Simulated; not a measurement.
# SrAs2Cu4, PBE: a self-consistent calculation at fixed positions

Program: an electronic-structure code (development build), plane waves with its own PAW datasets. The cell matches entry 1521016 of the Crystallography Open Database, at 1.001 times its volume per atom.

## Input

Lengths are in Å, energies in eV and positions fractional. Keys for the starting density, mixing and convergence are left out.

```yaml
crystal:
  lattice:
    - [2.102472, 3.641584, 0.0]
    - [-2.102472, 3.641584, 0.0]
    - [0.0, -2.427723, 7.820947]
  atoms:
    - { symbol: Sr, position: [0.0, 0.0, 0.0] }
    - { symbol: As, position: [0.2474, 0.2474, 0.7422] }
    - { symbol: As, position: [0.7526, 0.7526, 0.2578] }
    - { symbol: Cu, position: [0.1434, 0.1434, 0.4302] }
    - { symbol: Cu, position: [0.8566, 0.8566, 0.5698] }
    - { symbol: Cu, position: [0.4385, 0.4385, 0.3155] }
    - { symbol: Cu, position: [0.5615, 0.5615, 0.6845] }
kpoints:
  mp_grid: { grid: [5, 5, 3], shift: [0.5, 0.5, 0.5] }
magnetization:
  spin_polarized: false
scf:
  occupations: { method: fermi_dirac }
  lower_state_search: "off"
hamiltonian:
  pseudopotentials: { kind: paw }
  xc: pbe
basis:
  ecutwfc: 420
```

## Result

- Free energy: -39759.6406 eV per cell, -5679.9487 eV per atom (its zero depends on the PAW datasets)
- Energy extrapolated to zero smearing: -39759.6191 eV per cell
- Valence electrons: 116
- k-points at the start of the run: 24
- Spin: not polarised

Electrons near each atom are the smooth valence density's integral over a sphere (radii in Å: Sr 1.40, As 1.40, Cu 1.40). The spheres may overlap, only waves up to 11 Å⁻¹ are summed, and the values aren't ionic charges.

| Atom | Electrons |
|---|---|
| Sr 1 | 8.06 |
| As 2 | 14.31 |
| As 3 | 14.31 |
| Cu 4 | 18.67 |
| Cu 5 | 18.67 |
| Cu 6 | 18.67 |
| Cu 7 | 18.67 |

Long-wave Fourier components of the smooth valence density, as its integral over the cell times exp(-iG·r), in electrons:

| h k l | d, Å | Re | Im |
|---|---|---|---|
| 0 0 1 | 7.821 | -40.2 | 0.00 |
| 0 0 2 | 3.910 | -18.6 | 0.00 |
| 0 1 0 | 3.599 | -3.61 | 0.00 |
| 1 0 0 | 3.599 | -3.61 | 0.00 |
| 1 1 -1 | 3.599 | -3.60 | 0.00 |
| 0 1 -1 | 3.478 | -1.53 | 0.00 |
| 1 0 -1 | 3.478 | -1.53 | 0.00 |
| 1 1 0 | 3.478 | -1.51 | 0.00 |
| 0 1 1 | 3.094 | -0.40 | 0.00 |
| 1 0 1 | 3.094 | -0.40 | 0.00 |
| 1 1 -2 | 3.094 | -0.42 | 0.00 |
| 0 1 -2 | 2.877 | 10.2 | 0.00 |
| 1 0 -2 | 2.877 | 10.2 | 0.00 |
| 1 1 1 | 2.877 | 10.2 | 0.00 |

This state isn't known to be the ground state.
